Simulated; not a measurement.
# Fe6N2, r2SCAN +U: a self-consistent calculation at fixed positions

Program: an electronic-structure code (development build), plane waves with its own PAW datasets. The cell is strained, with displaced atoms. It was generated, and needn't be a real material.

## Input

Lengths are in Å, energies in eV and positions fractional. Keys for the starting density, mixing and convergence are left out.

```yaml
crystal:
  lattice:
    - [4.771857, 0.049276, 0.014796]
    - [-2.343254, 4.026252, -0.022459]
    - [0.013826, -0.016251, 4.432025]
  atoms:
    - { symbol: Fe, position: [0.950322, 0.306487, 0.261555], spin: 2.8 }
    - { symbol: Fe, position: [0.705478, 0.654563, 0.289279], spin: 2.8 }
    - { symbol: Fe, position: [0.309233, 0.046174, 0.192267], spin: 2.8 }
    - { symbol: Fe, position: [0.671558, 0.943501, 0.768962], spin: 2.8 }
    - { symbol: Fe, position: [0.359185, 0.370959, 0.739787], spin: 2.8 }
    - { symbol: Fe, position: [0.986976, 0.618542, 0.764176], spin: 2.8 }
    - { symbol: "N", position: [0.984673, 0.009751, 0.017606] }
    - { symbol: "N", position: [0.271516, 0.659245, 0.528111] }
  symmetry: { detect: false, time_reversal: true }
kpoints:
  mp_grid: { grid: [4, 5, 4], shift: [0.5, 0.5, 0.5] }
magnetization:
  spin_polarized: true
  magnetic_field: -9.63
scf:
  occupations: { method: fermi_dirac, width: 0.0624 }
hamiltonian:
  pseudopotentials: { kind: paw }
  xc: r2scan
  hubbard:
    projectors: all-electron-ortho-atomic
    sites: [{ species: Fe, l: d, u_eff: 5.58 }]
basis:
  ecutwfc: 500
```

## Result

- Free energy: -27666.0110 eV per cell, -3458.2514 eV per atom (its zero depends on the PAW datasets)
- Energy extrapolated to zero smearing: -27666.0079 eV per cell
- Valence electrons: 106
- k-points at the start of the run: 40
- Spin: collinear
- Total spin moment of the cell: about -6.0 μB

Electrons near each atom are the smooth valence density's integral over a sphere (radii in Å: Fe 1.40, N 1.02). The spheres may overlap, only waves up to 11 Å⁻¹ are summed, and the values aren't ionic charges. The spin moments are the program's own, from other spheres that don't overlap.

| Atom | Electrons | Spin moment, μB |
|---|---|---|
| Fe 1 | 16.32 | -2.66 |
| Fe 2 | 16.02 | -2.57 |
| Fe 3 | 16.44 | 2.48 |
| Fe 4 | 16.40 | -2.59 |
| Fe 5 | 16.11 | -2.86 |
| Fe 6 | 16.64 | 2.48 |
| N 7 | 5.54 | -0.01 |
| N 8 | 5.35 | -0.01 |

Long-wave Fourier components of the smooth valence density, as its integral over the cell times exp(-iG·r), in electrons:

| h k l | d, Å | Re | Im |
|---|---|---|---|
| 0 0 1 | 4.432 | 2.43 | 1.35 |
| 1 0 0 | 4.149 | 6.12 | 3.41 |
| 1 -1 0 | 4.074 | 6.60 | 0.64 |
| 0 1 0 | 4.050 | -4.04 | 1.90 |
| 1 0 1 | 3.031 | 5.85 | -6.93 |
| 1 0 -1 | 3.026 | 0.39 | 4.33 |
| 1 -1 1 | 3.013 | -7.54 | -6.27 |
| 0 1 -1 | 3.001 | 20.6 | 2.20 |
| 1 -1 -1 | 2.986 | 11.0 | -3.51 |
| 0 1 1 | 2.979 | 3.41 | -10.3 |
| 2 -1 0 | 2.385 | -31.4 | 0.69 |
| 1 1 0 | 2.371 | -23.5 | -1.65 |
| 1 -2 0 | 2.329 | -10.6 | 3.33 |
| 0 0 2 | 2.216 | -46.7 | 0.81 |

This state isn't known to be the ground state.
